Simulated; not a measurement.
# Mg2O6NaOs, PBE: a self-consistent calculation at fixed positions

Program: an electronic-structure code (development build), plane waves with its own PAW datasets. The cell is a known structure type with other elements put in, at an estimated volume. It was generated, and needn't be a real material.

## Input

Lengths are in Å, energies in eV and positions fractional. Keys for the starting density, mixing and convergence are left out.

```yaml
crystal:
  lattice:
    - [0.0, 3.717402, 3.717402]
    - [3.717402, 0.0, 3.717402]
    - [3.717402, 3.717402, 0.0]
  atoms:
    - { symbol: Mg, position: [0.25, 0.25, 0.25] }
    - { symbol: Mg, position: [0.75, 0.75, 0.75] }
    - { symbol: O, position: [0.7744, 0.2256, 0.2256] }
    - { symbol: O, position: [0.2256, 0.7744, 0.2256] }
    - { symbol: O, position: [0.2256, 0.7744, 0.7744] }
    - { symbol: O, position: [0.7744, 0.2256, 0.7744] }
    - { symbol: O, position: [0.2256, 0.2256, 0.7744] }
    - { symbol: O, position: [0.7744, 0.7744, 0.2256] }
    - { symbol: Na, position: [0.5, 0.5, 0.5] }
    - { symbol: Os, position: [0.0, 0.0, 0.0] }
kpoints:
  mp_grid: { grid: [4, 4, 4], shift: [0.0, 0.0, 0.0] }
magnetization:
  spin_polarized: false
scf:
  occupations: { method: fermi_dirac }
  lower_state_search: "off"
hamiltonian:
  pseudopotentials: { kind: paw }
  xc: pbe
basis:
  ecutwfc: 420
```

## Result

- Free energy: -20114.7250 eV per cell, -2011.4725 eV per atom (its zero depends on the PAW datasets)
- Energy extrapolated to zero smearing: -20114.6846 eV per cell
- Valence electrons: 81
- k-points at the start of the run: 8
- Spin: not polarised

Electrons near each atom are the smooth valence density's integral over a sphere (radii in Å: Mg 1.40, O 0.95, Na 1.40, Os 1.40). The spheres may overlap, only waves up to 11 Å⁻¹ are summed, and the values aren't ionic charges.

| Atom | Electrons |
|---|---|
| Mg 1 | 8.57 |
| Mg 2 | 8.57 |
| O 3 | 5.99 |
| O 4 | 5.99 |
| O 5 | 5.99 |
| O 6 | 5.99 |
| O 7 | 5.99 |
| O 8 | 5.99 |
| Na 9 | 9.54 |
| Os 10 | 19.72 |

Long-wave Fourier components of the smooth valence density, as its integral over the cell times exp(-iG·r), in electrons:

| h k l | d, Å | Re | Im |
|---|---|---|---|
| 0 0 1 | 4.293 | 8.65 | 0.00 |
| 0 1 0 | 4.293 | 8.65 | 0.00 |
| 1 0 0 | 4.293 | 8.65 | 0.00 |
| 1 1 1 | 4.293 | 8.65 | 0.00 |
| 0 1 1 | 3.717 | 13.2 | 0.00 |
| 1 0 1 | 3.717 | 13.2 | 0.00 |
| 1 1 0 | 3.717 | 13.2 | 0.00 |
| 0 1 -1 | 2.629 | 19.6 | 0.00 |
| 1 0 -1 | 2.629 | 19.6 | 0.00 |
| 1 1 2 | 2.629 | 19.6 | 0.00 |
| 1 2 1 | 2.629 | 19.6 | 0.00 |
| 1 -1 0 | 2.629 | 19.6 | 0.00 |
| 2 1 1 | 2.629 | 19.6 | 0.00 |
| 0 2 1 | 2.242 | -0.57 | 0.00 |

This state isn't known to be the ground state.
